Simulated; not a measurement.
# Zr2S2Ni2, r2SCANh: a self-consistent calculation at fixed positions

Program: an electronic-structure code (development build), plane waves with its own PAW datasets. The cell is a known structure type with other elements put in, at an estimated volume. It was generated, and needn't be a real material.

## Input

Lengths are in Å, energies in eV and positions fractional. Keys for the starting density, mixing and convergence are left out.

```yaml
crystal:
  lattice:
    - [3.46305327, 0.0, 0.0]
    - [0.0, 3.46305327, 0.0]
    - [0.0, 0.0, 7.72879426]
  atoms:
    - { symbol: Zr, position: [0.0, 0.5, 0.263], spin: 0.0 }
    - { symbol: Zr, position: [0.5, 0.0, 0.737], spin: 0.0 }
    - { symbol: S, position: [0.0, 0.5, 0.62], spin: 0.0 }
    - { symbol: S, position: [0.5, 0.0, 0.38], spin: 0.0 }
    - { symbol: Ni, position: [0.0, 0.0, 0.0], spin: 2.0 }
    - { symbol: Ni, position: [0.5, 0.5, 0.0], spin: 2.0 }
kpoints:
  mp_grid: { grid: [3, 3, 1], shift: [0, 0, 0] }
magnetization:
  spin_polarized: true
scf:
  occupations: { method: fermi_dirac }
hamiltonian:
  pseudopotentials: { kind: paw }
  xc: r2scanh
basis:
  ecutwfc: 500
```

## Result

The hybrid ran on the mesh above. Its free energy and density were then corrected to a 5×5×3 mesh, by adding the change that an r2SCAN run showed between the two meshes.

- Free energy: -21895.1228 eV per cell, -3649.1871 eV per atom (its zero depends on the PAW datasets)
- Valence electrons: 72
- k-points at the start of the run: 3
- Spin: collinear, with every site's spin moment under 0.01 μB

Electrons near each atom are the smooth valence density's integral over a sphere (radii in Å: Zr 1.40, S 1.32, Ni 1.38). The spheres may overlap, only waves up to 11 Å⁻¹ are summed, and the values aren't ionic charges.

| Atom | Electrons |
|---|---|
| Zr 1 | 10.16 |
| Zr 2 | 10.16 |
| S 3 | 5.59 |
| S 4 | 5.59 |
| Ni 5 | 17.91 |
| Ni 6 | 17.91 |

Long-wave Fourier components of the smooth valence density, as its integral over the cell times exp(-iG·r), in electrons:

| h k l | d, Å | Re | Im |
|---|---|---|---|
| 0 0 1 | 7.729 | 25.0 | 0.00 |
| 0 0 2 | 3.864 | 16.0 | 0.00 |
| 0 1 1 | 3.160 | 0.00 | 8.47 |
| 0 1 -1 | 3.160 | 0.00 | -8.47 |
| 1 0 1 | 3.160 | 0.00 | -8.47 |
| 1 0 -1 | 3.160 | 0.00 | 8.47 |
| 0 1 2 | 2.579 | 0.00 | 2.36 |
| 0 1 -2 | 2.579 | 0.00 | -2.36 |
| 1 0 2 | 2.579 | 0.00 | -2.36 |
| 1 0 -2 | 2.579 | 0.00 | 2.36 |
| 0 0 3 | 2.576 | 30.1 | 0.00 |
| 1 1 0 | 2.449 | 11.8 | 0.00 |
| 1 -1 0 | 2.449 | 11.8 | 0.00 |
| 1 1 1 | 2.334 | 26.4 | 0.00 |

This state isn't known to be the ground state.
